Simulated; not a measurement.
# Tl2S4Al2, PBE: a self-consistent calculation at fixed positions

Program: an electronic-structure code (development build), plane waves with its own PAW datasets. The cell is a known structure type with other elements put in, then strained and with its atoms displaced. It was generated, and needn't be a real material.

## Input

Lengths are in Å, energies in eV and positions fractional. Keys for the starting density, mixing and convergence are left out.

```yaml
crystal:
  lattice:
    - [0.012707, 0.006426, 6.075504]
    - [4.009705, -3.910441, 3.041789]
    - [3.947387, 3.860831, -3.025453]
  atoms:
    - { symbol: Tl, position: [0.212691, 0.985205, 0.956625] }
    - { symbol: Tl, position: [0.774448, 0.964446, 0.977808] }
    - { symbol: S, position: [0.678045, 0.479008, 0.831355] }
    - { symbol: S, position: [0.226214, 0.146973, 0.503966] }
    - { symbol: S, position: [0.394508, 0.483685, 0.171727] }
    - { symbol: S, position: [0.843814, 0.836689, 0.524242] }
    - { symbol: Al, position: [0.724113, 0.478878, 0.47417] }
    - { symbol: Al, position: [0.255294, 0.463007, 0.493726] }
kpoints:
  mp_grid: { grid: [4, 3, 3], shift: [0.5, 0.5, 0.5] }
magnetization:
  spin_polarized: false
scf:
  occupations: { method: cold, width: 0.1165 }
  lower_state_search: "off"
hamiltonian:
  pseudopotentials: { kind: paw }
  xc: pbe
basis:
  ecutwfc: 420
```

## Result

- Free energy: -27576.0860 eV per cell, -3447.0107 eV per atom (its zero depends on the PAW datasets)
- Energy extrapolated to zero smearing: -27576.0860 eV per cell
- Valence electrons: 56
- k-points at the start of the run: 18
- Spin: not polarised

Electrons near each atom are the smooth valence density's integral over a sphere (radii in Å: Tl 1.40, S 1.32, Al 1.40). The spheres may overlap, only waves up to 11 Å⁻¹ are summed, and the values aren't ionic charges.

| Atom | Electrons |
|---|---|
| Tl 1 | 11.23 |
| Tl 2 | 11.22 |
| S 3 | 5.28 |
| S 4 | 5.35 |
| S 5 | 5.45 |
| S 6 | 5.22 |
| Al 7 | 2.38 |
| Al 8 | 2.17 |

Long-wave Fourier components of the smooth valence density, as its integral over the cell times exp(-iG·r), in electrons:

| h k l | d, Å | Re | Im |
|---|---|---|---|
| 0 1 0 | 5.597 | 13.1 | 1.82 |
| 0 0 1 | 5.527 | 12.1 | 4.70 |
| 1 1 0 | 4.838 | 3.31 | 0.76 |
| 1 0 -1 | 4.819 | 3.21 | -0.84 |
| 1 0 0 | 4.793 | 1.15 | 0.69 |
| 1 1 -1 | 4.783 | 3.51 | -0.11 |
| 0 1 1 | 3.978 | 10.3 | 6.56 |
| 0 1 -1 | 3.889 | 11.8 | -1.57 |
| 1 2 0 | 3.075 | -8.31 | 1.02 |
| 1 -1 -1 | 3.068 | -4.90 | 0.92 |
| 1 1 1 | 3.054 | 10.5 | -0.44 |
| 1 0 -2 | 3.042 | 7.54 | -1.53 |
| 1 -1 0 | 3.040 | 12.1 | -3.03 |
| 1 2 -1 | 3.040 | 7.24 | -0.29 |

This state isn't known to be the ground state.
